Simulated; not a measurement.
# Au4Br4, r2SCAN: a self-consistent calculation at fixed positions

Program: an electronic-structure code (development build), plane waves with its own PAW datasets. The cell is a known structure type with other elements put in, at an estimated volume. It was generated, and needn't be a real material.

## Input

Lengths are in Å, energies in eV and positions fractional. Keys for the starting density, mixing and convergence are left out.

```yaml
crystal:
  lattice:
    - [4.040368, 0.0, 0.0]
    - [0.0, 4.040368, 0.0]
    - [0.0, 0.0, 12.752703]
  atoms:
    - { symbol: Au, position: [0.0, 0.0, 0.0] }
    - { symbol: Au, position: [0.5, 0.0, 0.5] }
    - { symbol: Au, position: [0.5, 0.5, 0.0] }
    - { symbol: Au, position: [0.0, 0.5, 0.5] }
    - { symbol: Br, position: [0.25, 0.25, 0.153] }
    - { symbol: Br, position: [0.25, 0.25, 0.653] }
    - { symbol: Br, position: [0.75, 0.75, 0.347] }
    - { symbol: Br, position: [0.75, 0.75, 0.847] }
kpoints:
  mp_grid: { grid: [5, 5, 2], shift: [0.5, 0.5, 0.0] }
magnetization:
  spin_polarized: false
scf:
  occupations: { method: fermi_dirac }
  lower_state_search: "off"
hamiltonian:
  pseudopotentials: { kind: paw }
  xc: r2scan
basis:
  ecutwfc: 500
```

## Result

- Free energy: -63826.4134 eV per cell, -7978.3017 eV per atom (its zero depends on the PAW datasets)
- Energy extrapolated to zero smearing: -63826.4134 eV per cell
- Valence electrons: 104
- k-points at the start of the run: 12
- Spin: not polarised

Electrons near each atom are the smooth valence density's integral over a sphere (radii in Å: Au 1.40, Br 1.40). The spheres may overlap, only waves up to 11 Å⁻¹ are summed, and the values aren't ionic charges.

| Atom | Electrons |
|---|---|
| Au 1 | 17.96 |
| Au 2 | 17.96 |
| Au 3 | 17.96 |
| Au 4 | 17.96 |
| Br 5 | 6.23 |
| Br 6 | 6.23 |
| Br 7 | 6.23 |
| Br 8 | 6.23 |

Long-wave Fourier components of the smooth valence density, as its integral over the cell times exp(-iG·r), in electrons:

| h k l | d, Å | Re | Im |
|---|---|---|---|
| 0 0 2 | 6.376 | 59.6 | 0.00 |
| 0 1 2 | 3.413 | -12.9 | 0.00 |
| 0 1 -2 | 3.413 | 12.9 | 0.00 |
| 1 0 2 | 3.413 | -12.9 | 0.00 |
| 1 0 -2 | 3.413 | 12.9 | 0.00 |
| 0 0 4 | 3.188 | 39.7 | 0.00 |
| 1 1 0 | 2.857 | -9.98 | 0.00 |
| 1 -1 0 | 2.857 | 9.98 | 0.00 |
| 1 1 1 | 2.788 | 43.7 | 0.00 |
| 1 1 -1 | 2.788 | 43.7 | 0.00 |
| 1 -1 1 | 2.788 | 43.7 | 0.00 |
| 1 -1 -1 | 2.788 | 43.7 | 0.00 |
| 1 1 2 | 2.607 | 2.87 | 0.00 |
| 1 1 -2 | 2.607 | 2.87 | 0.00 |

This state isn't known to be the ground state.
